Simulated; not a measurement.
# Sr12S11, PBE: a self-consistent calculation at fixed positions

Program: an electronic-structure code (development build), plane waves with its own PAW datasets. The cell is a crystal's, with a point defect. It was generated, and needn't be a real material.

## Input

Lengths are in Å, energies in eV and positions fractional. Keys for the starting density, mixing and convergence are left out.

```yaml
crystal:
  lattice:
    - [0.0, 6.05197392, 6.05197392]
    - [6.05197392, 0.0, 6.05197392]
    - [9.07796089, 9.07796089, 0.0]
  atoms:
    - { symbol: Sr, position: [0.0, 0.0, 0.0] }
    - { symbol: Sr, position: [0.0, 0.0, 0.333333333] }
    - { symbol: Sr, position: [0.0, 0.0, 0.666666667], spin: 0.1667 }
    - { symbol: Sr, position: [0.0, 0.5, 0.0], spin: 0.1667 }
    - { symbol: Sr, position: [0.0, 0.5, 0.333333333] }
    - { symbol: Sr, position: [0.0, 0.5, 0.666666667], spin: 0.1667 }
    - { symbol: Sr, position: [0.5, 0.0, 0.0], spin: 0.1667 }
    - { symbol: Sr, position: [0.5, 0.0, 0.333333333] }
    - { symbol: Sr, position: [0.5, 0.0, 0.666666667], spin: 0.1667 }
    - { symbol: Sr, position: [0.5, 0.5, 0.0], spin: 0.1667 }
    - { symbol: Sr, position: [0.5, 0.5, 0.333333333] }
    - { symbol: Sr, position: [0.5, 0.5, 0.666666667] }
    - { symbol: S, position: [0.25, 0.25, 0.166666667] }
    - { symbol: S, position: [0.25, 0.25, 0.5] }
    - { symbol: S, position: [0.25, 0.25, 0.833333333] }
    - { symbol: S, position: [0.25, 0.75, 0.166666667] }
    - { symbol: S, position: [0.25, 0.75, 0.5] }
    - { symbol: S, position: [0.25, 0.75, 0.833333333] }
    - { symbol: S, position: [0.75, 0.25, 0.166666667] }
    - { symbol: S, position: [0.75, 0.25, 0.5] }
    - { symbol: S, position: [0.75, 0.25, 0.833333333] }
    - { symbol: S, position: [0.75, 0.75, 0.166666667] }
    - { symbol: S, position: [0.75, 0.75, 0.5] }
kpoints:
  mp_grid: { grid: [3, 3, 2], shift: [0.5, 0.5, 0.5] }
magnetization:
  spin_polarized: true
scf:
  occupations: { method: fermi_dirac }
hamiltonian:
  pseudopotentials: { kind: paw }
  xc: pbe
basis:
  ecutwfc: 420
total_charge: 1
```

## Result

- Free energy: -52508.1141 eV per cell, -2282.9615 eV per atom (its zero depends on the PAW datasets)
- Energy extrapolated to zero smearing: -52508.1102 eV per cell
- Valence electrons: 185
- k-points at the start of the run: 6
- Spin: collinear
- Total spin moment of the cell: about 1.0 μB

Electrons near each atom are the smooth valence density's integral over a sphere (radii in Å: Sr 1.40, S 1.32). The spheres may overlap, only waves up to 11 Å⁻¹ are summed, and the values aren't ionic charges. The spin moments are the program's own, from other spheres that don't overlap.

| Atom | Electrons | Spin moment, μB |
|---|---|---|
| Sr 1 | 8.02 | 0.00 |
| Sr 2 | 8.02 | 0.00 |
| Sr 3 | 8.00 | 0.02 |
| Sr 4 | 8.00 | 0.02 |
| Sr 5 | 8.02 | 0.00 |
| Sr 6 | 8.00 | 0.02 |
| Sr 7 | 8.00 | 0.02 |
| Sr 8 | 8.02 | 0.00 |
| Sr 9 | 8.00 | 0.02 |
| Sr 10 | 8.00 | 0.02 |
| Sr 11 | 8.02 | 0.00 |
| Sr 12 | 8.02 | 0.00 |
| S 13 | 5.34 | 0.01 |
| S 14 | 5.34 | 0.01 |
| S 15 | 5.34 | 0.01 |
| S 16 | 5.34 | 0.01 |
| S 17 | 5.34 | 0.01 |
| S 18 | 5.34 | 0.01 |
| S 19 | 5.34 | 0.01 |
| S 20 | 5.34 | 0.01 |
| S 21 | 5.34 | 0.01 |
| S 22 | 5.34 | 0.01 |
| S 23 | 5.34 | 0.01 |

Long-wave Fourier components of the smooth valence density, as its integral over the cell times exp(-iG·r), in electrons:

| h k l | d, Å | Re | Im |
|---|---|---|---|
| 0 0 1 | 10.482 | -2.92 | -5.05 |
| 1 1 1 | 7.412 | 2.75 | 4.76 |
| 1 0 1 | 6.988 | 4.70 | -2.72 |
| 0 1 1 | 6.988 | 4.70 | -2.72 |
| 1 0 0 | 6.988 | 0.00 | -5.42 |
| 0 1 0 | 6.988 | 0.00 | -5.42 |
| 1 1 2 | 6.052 | -2.59 | 4.48 |
| 1 1 0 | 6.052 | 5.23 | 0.00 |
| 0 0 2 | 5.241 | 2.46 | -4.25 |
| 1 0 2 | 5.085 | 4.18 | 2.41 |
| 0 1 2 | 5.085 | 4.18 | 2.41 |
| 0 1 -1 | 5.085 | -4.11 | -2.37 |
| 1 0 -1 | 5.085 | -4.11 | -2.37 |
| 1 1 3 | 4.279 | -4.17 | 0.00 |

This state isn't known to be the ground state.
